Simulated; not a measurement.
# SbS4Na3, a composed functional: a self-consistent calculation at fixed positions

Program: an electronic-structure code (development build), plane waves with its own PAW datasets. The cell is a known structure type with other elements put in, then strained and with its atoms displaced. It was generated, and needn't be a real material.

## Input

Lengths are in Å, energies in eV and positions fractional. Keys for the starting density, mixing and convergence are left out.

```yaml
crystal:
  lattice:
    - [-3.551584, 3.557909, 3.545729]
    - [3.555513, -3.562134, 3.553884]
    - [3.555046, 3.565596, -3.549954]
  atoms:
    - { symbol: Sb, position: [0.011116, 0.963455, 0.001844] }
    - { symbol: S, position: [0.399276, 0.443767, 0.401009] }
    - { symbol: S, position: [0.609492, 0.982687, 0.978335] }
    - { symbol: S, position: [0.001382, 0.00843, 0.627135] }
    - { symbol: S, position: [0.96989, 0.620548, 0.029423] }
    - { symbol: Na, position: [0.030156, 0.53463, 0.525698] }
    - { symbol: Na, position: [0.511061, 0.033788, 0.500025] }
    - { symbol: Na, position: [0.505966, 0.480085, 0.957859] }
kpoints:
  mp_grid: { grid: [4, 4, 4], shift: [0.5, 0.5, 0.5] }
magnetization:
  spin_polarized: false
scf:
  occupations: { method: gaussian, width: 0.0395 }
  lower_state_search: "off"
hamiltonian:
  pseudopotentials: { kind: paw }
  xc: { exchange: r2scan, correlation: pbe }
basis:
  ecutwfc: 500
```

## Result

- Free energy: -14594.4780 eV per cell, -1824.3097 eV per atom (its zero depends on the PAW datasets)
- Energy extrapolated to zero smearing: -14594.4780 eV per cell
- Valence electrons: 66
- k-points at the start of the run: 32
- Spin: not polarised

Electrons near each atom are the smooth valence density's integral over a sphere (radii in Å: Sb 1.40, S 1.32, Na 1.40). The spheres may overlap, only waves up to 11 Å⁻¹ are summed, and the values aren't ionic charges.

| Atom | Electrons |
|---|---|
| Sb 1 | 13.29 |
| S 2 | 5.21 |
| S 3 | 5.31 |
| S 4 | 5.34 |
| S 5 | 5.59 |
| Na 6 | 8.21 |
| Na 7 | 8.20 |
| Na 8 | 8.31 |

Long-wave Fourier components of the smooth valence density, as the integral over the cell of the density times exp(-iG·r), in electrons:

| h k l | d, Å | Re | Im |
|---|---|---|---|
| 0 0 1 | 5.035 | 6.01 | 3.54 |
| 0 1 -1 | 5.032 | 5.77 | 3.08 |
| 1 -1 0 | 5.030 | 6.70 | -4.97 |
| 0 1 0 | 5.027 | 5.29 | 3.55 |
| 1 0 0 | 5.026 | 5.65 | -0.45 |
| 1 0 -1 | 5.021 | 6.82 | 3.17 |
| 1 -1 1 | 3.562 | 20.7 | -2.76 |
| 1 -1 -1 | 3.555 | 20.9 | -5.08 |
| 1 1 -1 | 3.550 | 18.9 | -3.26 |
| 0 1 -2 | 2.907 | 0.66 | 7.87 |
| 1 -2 1 | 2.906 | -1.20 | 4.73 |
| 1 0 1 | 2.906 | 1.96 | 5.30 |
| 0 1 1 | 2.904 | 2.69 | 5.04 |
| 1 -2 0 | 2.904 | -0.77 | 1.91 |

This state isn't known to be the ground state.
